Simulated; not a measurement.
# Co6Pd2DyAu, PBE: a self-consistent calculation at fixed positions

Program: an electronic-structure code (development build), plane waves with its own PAW datasets. The cell is a stack of two films. It was generated, and needn't be a real material.

## Input

Lengths are in Å, energies in eV and positions fractional. Keys for the starting density, mixing and convergence are left out.

```yaml
crystal:
  lattice:
    - [3.673961, 0.000663, -0.000421]
    - [-0.000663, -3.67398, 0.000212]
    - [-0.001365, -0.000688, 11.919583]
  atoms:
    - { symbol: Co, position: [0.910552, 0.793738, 0.227628] }
    - { symbol: Co, position: [0.933448, 0.840243, 0.563676] }
    - { symbol: Co, position: [0.497328, 0.292562, 0.245959] }
    - { symbol: Co, position: [0.443856, 0.348768, 0.545382] }
    - { symbol: Co, position: [0.923781, 0.312456, 0.083401] }
    - { symbol: Co, position: [0.885023, 0.284607, 0.400462] }
    - { symbol: Pd, position: [0.429915, 0.82966, 0.087584] }
    - { symbol: Pd, position: [0.456304, 0.76918, 0.39084] }
    - { symbol: Dy, position: [0.976476, 0.095833, 0.750816] }
    - { symbol: Au, position: [0.455979, 0.607944, 0.892041] }
kpoints:
  mp_grid: { grid: [5, 5, 2], shift: [0.0, 0.0, 0.5] }
magnetization:
  spin_polarized: false
scf:
  occupations: { method: fermi_dirac }
  lower_state_search: "off"
hamiltonian:
  pseudopotentials: { kind: paw }
  xc: pbe
basis:
  ecutwfc: 420
```

## Result

- Free energy: -68449.7422 eV per cell, -6844.9742 eV per atom (its zero depends on the PAW datasets)
- Energy extrapolated to zero smearing: -68448.9735 eV per cell
- Valence electrons: 177
- k-points at the start of the run: 25
- Spin: not polarised

Electrons near each atom are the smooth valence density's integral over a sphere (radii in Å: Co 1.39, Pd 1.40, Dy 1.40, Au 1.40). The spheres may overlap, only waves up to 11 Å⁻¹ are summed, and the values aren't ionic charges.

| Atom | Electrons |
|---|---|
| Co 1 | 16.80 |
| Co 2 | 16.59 |
| Co 3 | 16.83 |
| Co 4 | 16.60 |
| Co 5 | 16.51 |
| Co 6 | 16.80 |
| Pd 7 | 17.53 |
| Pd 8 | 17.53 |
| Dy 9 | 17.94 |
| Au 10 | 17.86 |

Long-wave Fourier components of the smooth valence density, as its integral over the cell times exp(-iG·r), in electrons:

| h k l | d, Å | Re | Im |
|---|---|---|---|
| 0 0 1 | 11.920 | -11.8 | -29.4 |
| 0 0 2 | 5.960 | 2.74 | -5.63 |
| 0 0 3 | 3.973 | -18.3 | -4.94 |
| 0 1 0 | 3.674 | 0.47 | -0.40 |
| 1 0 0 | 3.674 | -3.72 | 12.5 |
| 1 0 -1 | 3.511 | -15.6 | -17.6 |
| 0 1 1 | 3.511 | -3.44 | 13.3 |
| 0 1 -1 | 3.511 | -5.97 | 1.96 |
| 1 0 1 | 3.511 | 3.58 | 5.11 |
| 1 0 -2 | 3.128 | -15.6 | 11.6 |
| 0 1 2 | 3.128 | -17.6 | -7.52 |
| 0 1 -2 | 3.127 | -11.4 | 18.4 |
| 1 0 2 | 3.127 | -11.2 | -24.4 |
| 0 0 4 | 2.980 | -4.07 | -19.6 |

This state isn't known to be the ground state.
